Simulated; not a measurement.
# BaAg2S2, PBEsol: a self-consistent calculation at fixed positions

Program: an electronic-structure code (development build), plane waves with its own PAW datasets. The cell matches entry 1509711 of the Crystallography Open Database, at 1.026 times its volume per atom.

## Input

Lengths are in Å, energies in eV and positions fractional. Keys for the starting density, mixing and convergence are left out.

```yaml
crystal:
  lattice:
    - [4.424418, 0.0, 0.0]
    - [-2.212209, 3.831661, 0.0]
    - [0.0, 0.0, 7.257015]
  atoms:
    - { symbol: Ba, position: [0.0, 0.0, 0.0] }
    - { symbol: Ag, position: [0.3333, 0.6667, 0.6225] }
    - { symbol: Ag, position: [0.6667, 0.3333, 0.3775] }
    - { symbol: S, position: [0.3333, 0.6667, 0.2529] }
    - { symbol: S, position: [0.6667, 0.3333, 0.7471] }
kpoints:
  mp_grid: { grid: [5, 5, 3], shift: [0.0, 0.0, 0.0] }
magnetization:
  spin_polarized: false
scf:
  occupations: { method: fermi_dirac, width: 0.0155 }
  lower_state_search: "off"
hamiltonian:
  pseudopotentials: { kind: paw }
  xc: pbesol
basis:
  ecutwfc: 420
```

## Result

- Free energy: -22681.3032 eV per cell, -4536.2606 eV per atom (its zero depends on the PAW datasets)
- Energy extrapolated to zero smearing: -22681.3032 eV per cell
- Valence electrons: 60
- k-points at the start of the run: 24
- Spin: not polarised

Electrons near each atom are the smooth valence density's integral over a sphere (radii in Å: Ba 1.40, Ag 1.40, S 1.32). The spheres may overlap, only waves up to 11 Å⁻¹ are summed, and the values aren't ionic charges.

| Atom | Electrons |
|---|---|
| Ba 1 | 7.38 |
| Ag 2 | 17.96 |
| Ag 3 | 17.96 |
| S 4 | 5.27 |
| S 5 | 5.27 |

Long-wave Fourier components of the smooth valence density, as its integral over the cell times exp(-iG·r), in electrons:

| h k l | d, Å | Re | Im |
|---|---|---|---|
| 0 0 1 | 7.257 | -17.4 | 0.00 |
| 0 1 0 | 3.832 | -13.3 | 0.00 |
| 1 0 0 | 3.832 | -13.3 | 0.00 |
| 1 -1 0 | 3.832 | -13.4 | 0.00 |
| 0 0 2 | 3.628 | -1.46 | 0.00 |
| 0 1 1 | 3.388 | 3.04 | 0.00 |
| 0 1 -1 | 3.388 | 25.0 | 0.00 |
| 1 0 1 | 3.388 | 25.0 | 0.00 |
| 1 0 -1 | 3.388 | 3.04 | 0.00 |
| 1 -1 1 | 3.388 | 3.05 | 0.00 |
| 1 -1 -1 | 3.388 | 25.0 | 0.00 |
| 0 1 2 | 2.635 | 24.0 | 0.00 |
| 0 1 -2 | 2.635 | -15.4 | 0.00 |
| 1 0 2 | 2.635 | -15.4 | 0.00 |

This state isn't known to be the ground state.
